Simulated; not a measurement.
# Mg4Rh2Si, PBE +U: a self-consistent calculation at fixed positions

Program: an electronic-structure code (development build), plane waves with its own PAW datasets. The cell is a crystal's, with a point defect. It was generated, and needn't be a real material.

## Input

Lengths are in Å, energies in eV and positions fractional. Keys for the starting density, mixing and convergence are left out.

```yaml
crystal:
  lattice:
    - [1.946783, 3.570674, -0.038511]
    - [-2.230812, 3.734657, -0.130173]
    - [0.184058, -0.195558, 9.022539]
  atoms:
    - { symbol: Mg, position: [0.268632, 0.365472, 0.580006] }
    - { symbol: Mg, position: [0.713966, 0.657382, 0.086571] }
    - { symbol: Mg, position: [0.384718, 0.263898, 0.883009] }
    - { symbol: Mg, position: [0.728462, 0.689555, 0.414128] }
    - { symbol: Rh, position: [0.413505, 0.329043, 0.278303] }
    - { symbol: Rh, position: [0.702482, 0.653047, 0.745861] }
    - { symbol: Si, position: [0.008033, 0.910062, 0.255217] }
kpoints:
  mp_grid: { grid: [5, 5, 2], shift: [0.5, 0.0, 0.5] }
magnetization:
  spin_polarized: false
scf:
  occupations: { method: gaussian, width: 0.0356 }
  lower_state_search: "off"
hamiltonian:
  pseudopotentials: { kind: paw }
  xc: pbe
  hubbard:
    projectors: all-electron-ortho-atomic
    sites: [{ species: Rh, l: d, u_eff: 2.62 }]
basis:
  ecutwfc: 420
```

## Result

- Free energy: -21133.8317 eV per cell, -3019.1188 eV per atom (its zero depends on the PAW datasets)
- Energy extrapolated to zero smearing: -21133.8309 eV per cell
- Valence electrons: 78
- k-points at the start of the run: 25
- Spin: not polarised

Electrons near each atom are the smooth valence density's integral over a sphere (radii in Å: Mg 1.40, Rh 1.40, Si 1.40). The spheres may overlap, only waves up to 11 Å⁻¹ are summed, and the values aren't ionic charges.

| Atom | Electrons |
|---|---|
| Mg 1 | 9.10 |
| Mg 2 | 9.00 |
| Mg 3 | 8.97 |
| Mg 4 | 9.28 |
| Rh 5 | 16.70 |
| Rh 6 | 16.22 |
| Si 7 | 3.90 |

Eigenvalues of the Hubbard occupation matrices (for one spin):

- Rh 5 4d: 0.85 0.85 0.88 0.92 0.93
- Rh 6 4d: 0.88 0.92 0.93 0.93 0.94

Long-wave Fourier components of the smooth valence density, as its integral over the cell times exp(-iG·r), in electrons:

| h k l | d, Å | Re | Im |
|---|---|---|---|
| 0 0 1 | 9.010 | -4.71 | -2.03 |
| 0 0 2 | 4.505 | -16.2 | 5.52 |
| 0 1 0 | 3.742 | -24.7 | 0.46 |
| 1 1 0 | 3.642 | -28.5 | 6.07 |
| 0 1 -1 | 3.528 | 8.94 | 2.18 |
| 1 0 0 | 3.502 | -21.5 | 7.68 |
| 1 1 -1 | 3.427 | -7.98 | 3.62 |
| 0 1 1 | 3.387 | -0.80 | -1.31 |
| 1 1 1 | 3.328 | 12.6 | -11.0 |
| 1 0 1 | 3.279 | -4.80 | 5.79 |
| 1 0 -1 | 3.250 | 0.57 | 1.02 |
| 0 0 3 | 3.003 | 1.68 | -1.83 |
| 0 1 -2 | 2.963 | -1.23 | -1.29 |
| 1 1 -2 | 2.893 | 4.81 | -1.61 |

This state isn't known to be the ground state.
